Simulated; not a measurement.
# Cd6Tm2, PBE: a self-consistent calculation at fixed positions

Program: an electronic-structure code (development build), plane waves with its own PAW datasets. The cell is strained, with displaced atoms. It was generated, and needn't be a real material.

## Input

Lengths are in Å, energies in eV and positions fractional. Keys for the starting density, mixing and convergence are left out.

```yaml
crystal:
  lattice:
    - [3.631537, 5.447595, -0.097074]
    - [3.676575, -5.477726, -0.032845]
    - [0.087704, 0.029008, -4.851307]
  atoms:
    - { symbol: Cd, position: [0.824656, 0.177227, 0.750107] }
    - { symbol: Cd, position: [0.164462, 0.841963, 0.263907] }
    - { symbol: Cd, position: [0.30169, 0.117047, 0.756978] }
    - { symbol: Cd, position: [0.693189, 0.882018, 0.231404] }
    - { symbol: Cd, position: [0.105848, 0.300143, 0.245405] }
    - { symbol: Cd, position: [0.891591, 0.695256, 0.72929] }
    - { symbol: Tm, position: [0.354815, 0.636418, 0.740629] }
    - { symbol: Tm, position: [0.627935, 0.372609, 0.265486] }
kpoints:
  mp_grid: { grid: [3, 3, 4], shift: [0.0, 0.5, 0.5] }
magnetization:
  spin_polarized: false
scf:
  occupations: { method: fermi_dirac }
  lower_state_search: "off"
hamiltonian:
  pseudopotentials: { kind: paw }
  xc: pbe
basis:
  ecutwfc: 420
```

## Result

- Free energy: -75351.6213 eV per cell, -9418.9527 eV per atom (its zero depends on the PAW datasets)
- Energy extrapolated to zero smearing: -75351.2073 eV per cell
- Valence electrons: 166
- k-points at the start of the run: 18
- Spin: not polarised

Electrons near each atom are the smooth valence density's integral over a sphere (radii in Å: Cd 1.40, Tm 1.40). The spheres may overlap, only waves up to 11 Å⁻¹ are summed, and the values aren't ionic charges.

| Atom | Electrons |
|---|---|
| Cd 1 | 18.77 |
| Cd 2 | 18.79 |
| Cd 3 | 18.78 |
| Cd 4 | 18.77 |
| Cd 5 | 18.77 |
| Cd 6 | 18.80 |
| Tm 7 | 20.83 |
| Tm 8 | 20.84 |

Long-wave Fourier components of the smooth valence density, as its integral over the cell times exp(-iG·r), in electrons:

| h k l | d, Å | Re | Im |
|---|---|---|---|
| 0 1 0 | 6.096 | 4.90 | -0.37 |
| 1 0 0 | 6.048 | 6.53 | -0.83 |
| 1 -1 0 | 5.462 | 2.49 | -2.01 |
| 0 0 1 | 4.849 | -3.50 | 0.08 |
| 1 0 1 | 3.852 | 8.68 | 0.97 |
| 0 1 1 | 3.838 | -4.16 | -3.37 |
| 0 1 -1 | 3.753 | 11.1 | -1.10 |
| 1 0 -1 | 3.718 | -10.4 | -0.45 |
| 1 1 0 | 3.652 | 12.9 | -0.96 |
| 1 -1 1 | 3.648 | -2.52 | 0.04 |
| 1 -1 -1 | 3.605 | 5.04 | 10.2 |
| 1 -2 0 | 3.270 | -4.17 | -0.56 |
| 2 -1 0 | 3.248 | -5.32 | -0.70 |
| 0 2 0 | 3.048 | -35.5 | 1.22 |

This state isn't known to be the ground state.
